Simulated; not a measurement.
# Br2Mn2, LDA +U: a self-consistent calculation at fixed positions

Program: an electronic-structure code (development build), plane waves with its own PAW datasets. The cell is a known structure type with other elements put in, at an estimated volume. It was generated, and needn't be a real material.

## Input

Lengths are in Å, energies in eV and positions fractional. Keys for the starting density, mixing and convergence are left out.

```yaml
crystal:
  lattice:
    - [0.0, 5.73382419, 5.73382419]
    - [2.86691209, 0.0, 2.86691209]
    - [2.86691209, 2.86691209, 0.0]
  atoms:
    - { symbol: Br, position: [0.0, 0.0, 0.0] }
    - { symbol: Br, position: [0.5, 0.0, 0.0] }
    - { symbol: Mn, position: [0.125, 0.25, 0.25] }
    - { symbol: Mn, position: [0.625, 0.25, 0.25] }
kpoints:
  mp_grid: { grid: [3, 5, 5], shift: [0.0, 0.0, 0.0] }
magnetization:
  spin_polarized: false
scf:
  occupations: { method: fermi_dirac }
hamiltonian:
  pseudopotentials: { kind: paw }
  xc: lda
  hubbard:
    projectors: all-electron-ortho-atomic
    sites: [{ species: Mn, l: d, u_eff: 3.71 }]
basis:
  ecutwfc: 420
```

## Result

- Free energy: -13060.1397 eV per cell, -3265.0349 eV per atom (its zero depends on the PAW datasets)
- Energy extrapolated to zero smearing: -13060.1333 eV per cell
- Valence electrons: 44
- k-points at the start of the run: 38 (the crystal's symmetry wasn't imposed)
- Spin: not polarised

Electrons near each atom are the smooth valence density's integral over a sphere (radii in Å: Br 1.40, Mn 1.40). The spheres may overlap, only waves up to 11 Å⁻¹ are summed, and the values aren't ionic charges.

| Atom | Electrons |
|---|---|
| Br 1 | 6.25 |
| Br 2 | 6.25 |
| Mn 3 | 14.34 |
| Mn 4 | 14.34 |

Eigenvalues of the Hubbard occupation matrices (for one spin):

- Mn 3 3d: 0.08 0.09 0.92 0.96 0.97
- Mn 4 3d: 0.08 0.09 0.92 0.96 0.97

Long-wave Fourier components of the smooth valence density, as its integral over the cell times exp(-iG·r), in electrons:

| h k l | d, Å | Re | Im |
|---|---|---|---|
| 1 0 1 | 3.458 | 0.10 | -0.08 |
| 1 1 1 | 3.458 | -0.10 | -0.09 |
| 2 0 0 | 3.310 | 6.61 | -22.1 |
| 2 1 1 | 3.310 | 6.74 | 22.0 |
| 0 0 1 | 3.310 | 6.74 | -22.0 |
| 0 1 0 | 3.310 | 6.62 | -22.1 |
| 2 0 1 | 2.867 | -15.2 | 0.01 |
| 2 1 0 | 2.867 | -15.2 | 0.14 |
| 0 1 1 | 2.867 | -15.2 | -0.01 |
| 3 1 1 | 2.631 | 0.00 | 0.12 |
| 1 0 -1 | 2.631 | 0.00 | -0.12 |
| 3 0 1 | 2.207 | -0.09 | 0.01 |
| 1 -1 -1 | 2.207 | 0.09 | -0.01 |
| 4 1 1 | 2.027 | 17.1 | 0.00 |

This state isn't known to be the ground state.
